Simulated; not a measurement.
# LaSi2Ni2, a composed functional: a self-consistent calculation at fixed positions

Program: an electronic-structure code (development build), plane waves with its own PAW datasets. The cell is a known structure type with other elements put in, at an estimated volume. It was generated, and needn't be a real material.

## Input

Lengths are in Å, energies in eV and positions fractional. Keys for the starting density, mixing and convergence are left out.

```yaml
crystal:
  lattice:
    - [0.0, 4.040484, 0.0]
    - [4.040484, 0.0, 0.0]
    - [2.020242, 2.020242, -5.068203]
  atoms:
    - { symbol: La, position: [0.0, 0.0, 0.0] }
    - { symbol: Si, position: [0.38, 0.38, 0.24] }
    - { symbol: Si, position: [0.62, 0.62, 0.76] }
    - { symbol: Ni, position: [0.75, 0.25, 0.5] }
    - { symbol: Ni, position: [0.25, 0.75, 0.5] }
kpoints:
  mp_grid: { grid: [5, 5, 4], shift: [0.5, 0.5, 0.0] }
magnetization:
  spin_polarized: false
scf:
  occupations: { method: fermi_dirac }
  lower_state_search: "off"
hamiltonian:
  pseudopotentials: { kind: paw }
  xc: { exchange: r2scan, correlation: pbesol }
basis:
  ecutwfc: 500
```

## Result

- Free energy: -19260.4630 eV per cell, -3852.0926 eV per atom (its zero depends on the PAW datasets)
- Energy extrapolated to zero smearing: -19260.3941 eV per cell
- Valence electrons: 55
- k-points at the start of the run: 33
- Spin: not polarised

Electrons near each atom are the smooth valence density's integral over a sphere (radii in Å: La 1.40, Si 1.40, Ni 1.38). The spheres may overlap, only waves up to 11 Å⁻¹ are summed, and the values aren't ionic charges.

| Atom | Electrons |
|---|---|
| La 1 | 8.28 |
| Si 2 | 3.64 |
| Si 3 | 3.64 |
| Ni 4 | 17.74 |
| Ni 5 | 17.74 |

Long-wave Fourier components of the smooth valence density, as its integral over the cell times exp(-iG·r), in electrons:

| h k l | d, Å | Re | Im |
|---|---|---|---|
| 0 0 1 | 5.068 | -24.7 | 0.00 |
| 0 1 0 | 3.753 | 2.89 | 0.00 |
| 0 1 1 | 3.753 | 2.89 | 0.00 |
| 1 0 0 | 3.753 | 2.89 | 0.00 |
| 1 0 1 | 3.753 | 2.89 | 0.00 |
| 1 1 1 | 2.857 | -21.2 | 0.00 |
| 1 -1 0 | 2.857 | -21.2 | 0.00 |
| 0 1 2 | 2.592 | 3.81 | 0.00 |
| 0 1 -1 | 2.592 | 3.80 | 0.00 |
| 1 0 2 | 2.592 | 3.81 | 0.00 |
| 1 0 -1 | 2.592 | 3.80 | 0.00 |
| 0 0 2 | 2.534 | 26.4 | 0.00 |
| 1 1 0 | 2.489 | 27.4 | 0.00 |
| 1 1 2 | 2.489 | 27.4 | 0.00 |

This state isn't known to be the ground state.
